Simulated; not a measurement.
# Rh6F4Mg, r2SCAN with spin-orbit coupling: a self-consistent calculation at fixed positions

Program: an electronic-structure code (development build), plane waves with its own PAW datasets. The cell is a known structure type with other elements put in, at an estimated volume. It was generated, and needn't be a real material.

## Input

Lengths are in Å, energies in eV and positions fractional. Keys for the starting density, mixing and convergence are left out.

```yaml
crystal:
  lattice:
    - [3.329146, 5.766248, 0.0]
    - [-3.329146, 5.766248, 0.0]
    - [0.0, 0.0, 3.333409]
  atoms:
    - { symbol: Rh, position: [0.1925, 0.615, 0.5] }
    - { symbol: Rh, position: [0.615, 0.1925, 0.5] }
    - { symbol: Rh, position: [0.1925, 0.1925, 0.5] }
    - { symbol: Rh, position: [0.5344, 0.9312, 0.0] }
    - { symbol: Rh, position: [0.9312, 0.5344, 0.0] }
    - { symbol: Rh, position: [0.5344, 0.5344, 0.0] }
    - { symbol: F, position: [0.3333, 0.3334, 0.0] }
    - { symbol: Mg, position: [0.0, 0.0, 0.0] }
    - { symbol: F, position: [0.814, 0.372, 0.5] }
    - { symbol: F, position: [0.372, 0.814, 0.5] }
    - { symbol: F, position: [0.814, 0.814, 0.5] }
kpoints:
  mp_grid: { grid: [3, 3, 5], shift: [0.0, 0.0, 0.5] }
magnetization:
  noncollinear: true
  spin_orbit: true
scf:
  occupations: { method: fermi_dirac, width: 0.1224 }
hamiltonian:
  pseudopotentials: { kind: paw_fr }
  xc: r2scan
basis:
  ecutwfc: 500
```

## Result

- Free energy: -43602.5629 eV per cell, -3963.8694 eV per atom (its zero depends on the PAW datasets)
- Energy extrapolated to zero smearing: -43602.2324 eV per cell
- Valence electrons: 140
- k-points at the start of the run: 12
- Spin: spinor wavefunctions, with every site's spin moment under 0.01 μB

Electrons near each atom are the smooth valence density's integral over a sphere (radii in Å: Rh 1.40, F 0.96, Mg 1.40). The spheres may overlap, only waves up to 11 Å⁻¹ are summed, and the values aren't ionic charges.

| Atom | Electrons |
|---|---|
| Rh 1 | 16.37 |
| Rh 2 | 16.37 |
| Rh 3 | 16.37 |
| Rh 4 | 16.29 |
| Rh 5 | 16.30 |
| Rh 6 | 16.30 |
| F 7 | 6.81 |
| Mg 8 | 9.00 |
| F 9 | 6.76 |
| F 10 | 6.76 |
| F 11 | 6.76 |

Long-wave Fourier components of the smooth valence density, as its integral over the cell times exp(-iG·r), in electrons:

| h k l | d, Å | Re | Im |
|---|---|---|---|
| 0 1 0 | 5.766 | -9.99 | -3.77 |
| 1 0 0 | 5.766 | -9.98 | -3.77 |
| 1 1 0 | 5.766 | -9.98 | 3.77 |
| 0 0 1 | 3.333 | -3.69 | 0.00 |
| 1 2 0 | 3.329 | -7.69 | 0.00 |
| 1 -1 0 | 3.329 | -7.69 | 0.00 |
| 2 1 0 | 3.329 | -7.69 | 0.00 |
| 0 1 1 | 2.886 | -6.55 | 10.9 |
| 0 1 -1 | 2.886 | -6.55 | 10.9 |
| 1 0 1 | 2.886 | -6.55 | 10.9 |
| 1 0 -1 | 2.886 | -6.55 | 10.9 |
| 1 1 1 | 2.886 | -6.55 | -10.9 |
| 1 1 -1 | 2.886 | -6.55 | -10.9 |
| 0 2 0 | 2.883 | 8.06 | -7.53 |

A later search on this cell and these settings reached a state 21 meV per atom lower, so the state above isn't the ground state.
